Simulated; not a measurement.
# P2Na2Ti2B, PBE: a self-consistent calculation at fixed positions

Program: an electronic-structure code (development build), plane waves with its own PAW datasets. The cell is a known structure type with other elements put in, at an estimated volume. It was generated, and needn't be a real material.

## Input

Lengths are in Å, energies in eV and positions fractional. Keys for the starting density, mixing and convergence are left out.

```yaml
crystal:
  lattice:
    - [0.0, 3.916394, 0.0]
    - [3.916394, 0.0, 0.0]
    - [1.958197, 1.958197, -7.808044]
  atoms:
    - { symbol: P, position: [0.12149, 0.12149, 0.75702] }
    - { symbol: P, position: [0.87851, 0.87851, 0.24298] }
    - { symbol: Na, position: [0.3188, 0.3188, 0.3624] }
    - { symbol: Na, position: [0.6812, 0.6812, 0.6376] }
    - { symbol: Ti, position: [0.5, 0.0, 0.0], spin: 1.0 }
    - { symbol: Ti, position: [0.0, 0.5, 0.0], spin: 1.0 }
    - { symbol: B, position: [0.5, 0.5, 0.0] }
kpoints:
  mp_grid: { grid: [5, 5, 3], shift: [0.5, 0.5, 0.5] }
magnetization:
  spin_polarized: true
scf:
  occupations: { method: fermi_dirac, width: 0.0437 }
hamiltonian:
  pseudopotentials: { kind: paw }
  xc: pbe
total_charge: -2
basis:
  ecutwfc: 420
```

## Result

- Free energy: -9624.3941 eV per cell, -1374.9134 eV per atom (its zero depends on the PAW datasets)
- Energy extrapolated to zero smearing: -9624.3803 eV per cell
- Valence electrons: 57
- k-points at the start of the run: 24
- Spin: collinear, with every site's spin moment under 0.01 μB

Electrons near each atom are the smooth valence density's integral over a sphere (radii in Å: P 1.39, Na 1.40, Ti 1.40, B 1.15). The spheres may overlap, only waves up to 11 Å⁻¹ are summed, and the values aren't ionic charges.

| Atom | Electrons |
|---|---|
| P 1 | 4.66 |
| P 2 | 4.66 |
| Na 3 | 8.45 |
| Na 4 | 8.45 |
| Ti 5 | 11.69 |
| Ti 6 | 11.69 |
| B 7 | 3.58 |

Long-wave Fourier components of the smooth valence density, as its integral over the cell times exp(-iG·r), in electrons:

| h k l | d, Å | Re | Im |
|---|---|---|---|
| 0 0 1 | 7.808 | 14.3 | 0.00 |
| 0 0 2 | 3.904 | 11.5 | 0.00 |
| 0 1 0 | 3.799 | -4.19 | 0.00 |
| 0 1 1 | 3.799 | -4.19 | 0.00 |
| 1 0 0 | 3.799 | -4.19 | 0.00 |
| 1 0 1 | 3.799 | -4.19 | 0.00 |
| 0 1 2 | 3.130 | 8.59 | 0.00 |
| 0 1 -1 | 3.130 | 8.58 | 0.00 |
| 1 0 2 | 3.130 | 8.59 | 0.00 |
| 1 0 -1 | 3.130 | 8.58 | 0.00 |
| 1 1 1 | 2.769 | 3.52 | 0.00 |
| 1 -1 0 | 2.769 | 3.52 | 0.00 |
| 1 1 0 | 2.610 | -19.8 | 0.00 |
| 1 1 2 | 2.610 | -19.8 | 0.00 |

This state isn't known to be the ground state.
